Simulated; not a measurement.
# GeI2, PBE: a self-consistent calculation at fixed positions

Program: an electronic-structure code (development build), plane waves with its own PAW datasets. The cell is strained, with displaced atoms. It was generated, and needn't be a real material.

## Input

Lengths are in Å, energies in eV and positions fractional. Keys for the starting density, mixing and convergence are left out.

```yaml
crystal:
  lattice:
    - [1.986278, 3.533885, -0.059027]
    - [-2.067947, 3.581037, 0.099559]
    - [-0.260726, 0.038472, 6.412271]
  atoms:
    - { symbol: Ge, position: [0.945103, 0.030624, 0.030059] }
    - { symbol: I, position: [0.328701, 0.355019, 0.256989] }
    - { symbol: I, position: [0.645032, 0.691103, 0.764778] }
kpoints:
  mp_grid: { grid: [5, 5, 3], shift: [0.5, 0.5, 0.0] }
magnetization:
  spin_polarized: false
scf:
  occupations: { method: fermi_dirac }
  lower_state_search: "off"
hamiltonian:
  pseudopotentials: { kind: paw }
  xc: pbe
basis:
  ecutwfc: 420
```

## Result

- Free energy: -19321.1523 eV per cell, -6440.3841 eV per atom (its zero depends on the PAW datasets)
- Energy extrapolated to zero smearing: -19321.1523 eV per cell
- Valence electrons: 48
- k-points at the start of the run: 38
- Spin: not polarised

Electrons near each atom are the smooth valence density's integral over a sphere (radii in Å: Ge 1.40, I 1.40). The spheres may overlap, only waves up to 11 Å⁻¹ are summed, and the values aren't ionic charges.

| Atom | Electrons |
|---|---|
| Ge 1 | 12.75 |
| I 2 | 15.17 |
| I 3 | 15.11 |

Long-wave Fourier components of the smooth valence density, as its integral over the cell times exp(-iG·r), in electrons:

| h k l | d, Å | Re | Im |
|---|---|---|---|
| 0 0 1 | 6.397 | 13.1 | -2.35 |
| 1 1 0 | 3.557 | -0.27 | 2.22 |
| 0 1 0 | 3.550 | -0.96 | -0.35 |
| 1 0 0 | 3.482 | -2.59 | 2.45 |
| 0 1 1 | 3.208 | -9.20 | 0.29 |
| 0 0 2 | 3.199 | -11.8 | -0.77 |
| 1 0 -1 | 3.143 | 25.6 | 7.57 |
| 1 1 1 | 3.122 | 28.0 | -2.78 |
| 1 1 -1 | 3.095 | -9.45 | 3.15 |
| 0 1 -1 | 3.010 | 27.0 | -1.36 |
| 1 0 1 | 2.980 | -7.65 | 1.25 |
| 0 1 2 | 2.470 | 14.4 | -6.68 |
| 1 0 -2 | 2.434 | 15.8 | 7.72 |
| 1 1 2 | 2.390 | 16.2 | -3.50 |

This state isn't known to be the ground state.
